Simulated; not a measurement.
# Zn2Rh2, a composed functional: a self-consistent calculation at fixed positions

Program: an electronic-structure code (development build), plane waves with its own PAW datasets. The cell is a known structure type with other elements put in, then strained and with its atoms displaced. It was generated, and needn't be a real material.

## Input

Lengths are in Å, energies in eV and positions fractional. Keys for the starting density, mixing and convergence are left out.

```yaml
crystal:
  lattice:
    - [3.986903, -0.025349, -0.000904]
    - [-0.025349, 4.010857, -0.00388]
    - [-0.000746, -0.003201, 3.31627]
  atoms:
    - { symbol: Zn, position: [0.933556, 0.550152, 0.509879] }
    - { symbol: Zn, position: [0.556063, 0.03542, 0.489887] }
    - { symbol: Rh, position: [0.518209, 0.463033, 0.997562], spin: 1.0 }
    - { symbol: Rh, position: [0.00856, 0.021782, 0.035281], spin: -1.0 }
kpoints:
  mp_grid: { grid: [3, 3, 3], shift: [0, 0, 0] }
magnetization:
  spin_polarized: true
scf:
  occupations: { method: fermi_dirac, width: 0.1288 }
hamiltonian:
  pseudopotentials: { kind: paw }
  xc:
    exchange: pbe
    correlation: pbe
    exx: [{ coeff: 0.249, omega: 0.905 }, { coeff: 0.088 }]
basis:
  ecutwfc: 420
```

## Result

The hybrid ran on the mesh above. Its free energy and density were then corrected to a 5×5×5 mesh, by adding the change that a PBE run showed between the two meshes.

- Free energy: -19447.6338 eV per cell, -4861.9084 eV per atom (its zero depends on the PAW datasets)
- Valence electrons: 58
- k-points at the start of the run: 14
- Spin: collinear
- Total spin moment of the cell: about -0.2 μB

Electrons near each atom are the smooth valence density's integral over a sphere (radii in Å: Zn 1.40, Rh 1.40). The spheres may overlap, only waves up to 11 Å⁻¹ are summed, and the values aren't ionic charges. The spin moments are the program's own, from other spheres that don't overlap.

| Atom | Electrons | Spin moment, μB |
|---|---|---|
| Zn 1 | 11.86 | 0.00 |
| Zn 2 | 11.91 | 0.00 |
| Rh 3 | 16.52 | -0.09 |
| Rh 4 | 16.48 | -0.10 |

Long-wave Fourier components of the smooth valence density, as its integral over the cell times exp(-iG·r), in electrons:

| h k l | d, Å | Re | Im |
|---|---|---|---|
| 0 1 0 | 4.011 | 0.46 | -3.93 |
| 1 0 0 | 3.987 | -0.17 | 8.07 |
| 0 0 1 | 3.316 | 5.15 | -2.41 |
| 1 -1 0 | 2.845 | 5.65 | -7.12 |
| 1 1 0 | 2.810 | 5.10 | 2.90 |
| 0 1 -1 | 2.558 | 0.24 | -0.95 |
| 0 1 1 | 2.553 | -0.75 | -7.11 |
| 1 0 -1 | 2.550 | 0.15 | -3.88 |
| 1 0 1 | 2.549 | -0.14 | -6.42 |
| 1 -1 1 | 2.161 | 26.5 | 0.32 |
| 1 -1 -1 | 2.158 | 25.5 | 3.14 |
| 1 1 -1 | 2.146 | 26.8 | -1.93 |
| 1 1 1 | 2.142 | 26.7 | -5.01 |
| 0 2 0 | 2.005 | 23.4 | -5.35 |

This state isn't known to be the ground state.
